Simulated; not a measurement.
# Eu4Ga4Sn4, PBE: a self-consistent calculation at fixed positions

Program: an electronic-structure code (development build), plane waves with its own PAW datasets. The cell is a known structure type with other elements put in, then strained and with its atoms displaced. It was generated, and needn't be a real material.

## Input

Lengths are in Å, energies in eV and positions fractional. Keys for the starting density, mixing and convergence are left out.

```yaml
crystal:
  lattice:
    - [2.116198, 3.666558, 0.001808]
    - [-2.098914, 3.656579, 0.057607]
    - [-0.23605, 0.145118, 18.319438]
  atoms:
    - { symbol: Eu, position: [0.066337, 0.023177, 0.995706], spin: 7.0 }
    - { symbol: Eu, position: [0.959176, 0.053107, 0.500702], spin: 7.0 }
    - { symbol: Eu, position: [0.020672, 0.041054, 0.241127], spin: -7.0 }
    - { symbol: Eu, position: [0.033603, 0.982649, 0.75719], spin: -7.0 }
    - { symbol: Ga, position: [0.701645, 0.62247, 0.167223] }
    - { symbol: Ga, position: [0.341293, 0.322757, 0.658668] }
    - { symbol: Ga, position: [0.656045, 0.724087, 0.34797] }
    - { symbol: Ga, position: [0.353935, 0.348393, 0.848995] }
    - { symbol: Sn, position: [0.354567, 0.333765, 0.112461] }
    - { symbol: Sn, position: [0.69227, 0.620251, 0.602533] }
    - { symbol: Sn, position: [0.32374, 0.257822, 0.388886] }
    - { symbol: Sn, position: [0.706813, 0.652799, 0.884395] }
kpoints:
  mp_grid: { grid: [5, 5, 1], shift: [0.0, 0.5, 0.5] }
magnetization:
  spin_polarized: true
scf:
  occupations: { method: fermi_dirac, width: 0.0414 }
  lower_state_search: "off"
hamiltonian:
  pseudopotentials: { kind: paw }
  xc: pbe
basis:
  ecutwfc: 420
```

## Result

- Free energy: -74297.2627 eV per cell, -6191.4386 eV per atom (its zero depends on the PAW datasets)
- Energy extrapolated to zero smearing: -74297.2413 eV per cell
- Valence electrons: 176
- k-points at the start of the run: 13
- Spin: collinear
- Total spin moment of the cell: about 0.3 μB

Electrons near each atom are the smooth valence density's integral over a sphere (radii in Å: Eu 1.40, Ga 1.40, Sn 1.40). The spheres may overlap, only waves up to 11 Å⁻¹ are summed, and the values aren't ionic charges. The spin moments are the program's own, from other spheres that don't overlap.

| Atom | Electrons | Spin moment, μB |
|---|---|---|
| Eu 1 | 14.85 | 6.74 |
| Eu 2 | 14.92 | 6.68 |
| Eu 3 | 14.99 | -6.50 |
| Eu 4 | 14.89 | -6.62 |
| Ga 5 | 12.40 | -0.01 |
| Ga 6 | 12.19 | 0.00 |
| Ga 7 | 12.49 | 0.00 |
| Ga 8 | 12.40 | 0.01 |
| Sn 9 | 12.50 | 0.00 |
| Sn 10 | 12.53 | 0.00 |
| Sn 11 | 12.74 | 0.00 |
| Sn 12 | 12.64 | 0.00 |

Long-wave Fourier components of the smooth valence density, as its integral over the cell times exp(-iG·r), in electrons:

| h k l | d, Å | Re | Im |
|---|---|---|---|
| 0 0 1 | 18.313 | 0.36 | -0.25 |
| 0 0 2 | 9.156 | -9.87 | 2.16 |
| 0 0 3 | 6.104 | -7.38 | 3.85 |
| 0 0 4 | 4.578 | -18.7 | 3.01 |
| 0 0 5 | 3.663 | 9.02 | 2.51 |
| 1 1 0 | 3.661 | 0.90 | -12.7 |
| 1 0 0 | 3.660 | 7.30 | -2.03 |
| 0 1 0 | 3.644 | 7.16 | -10.8 |
| 1 1 1 | 3.601 | -8.10 | 5.29 |
| 1 0 -1 | 3.599 | -6.65 | -7.73 |
| 0 1 1 | 3.595 | -0.01 | -3.08 |
| 1 0 1 | 3.579 | 9.23 | -6.57 |
| 1 1 -1 | 3.579 | 16.9 | -5.95 |
| 0 1 -1 | 3.554 | -7.69 | 5.95 |

This state isn't known to be the ground state.
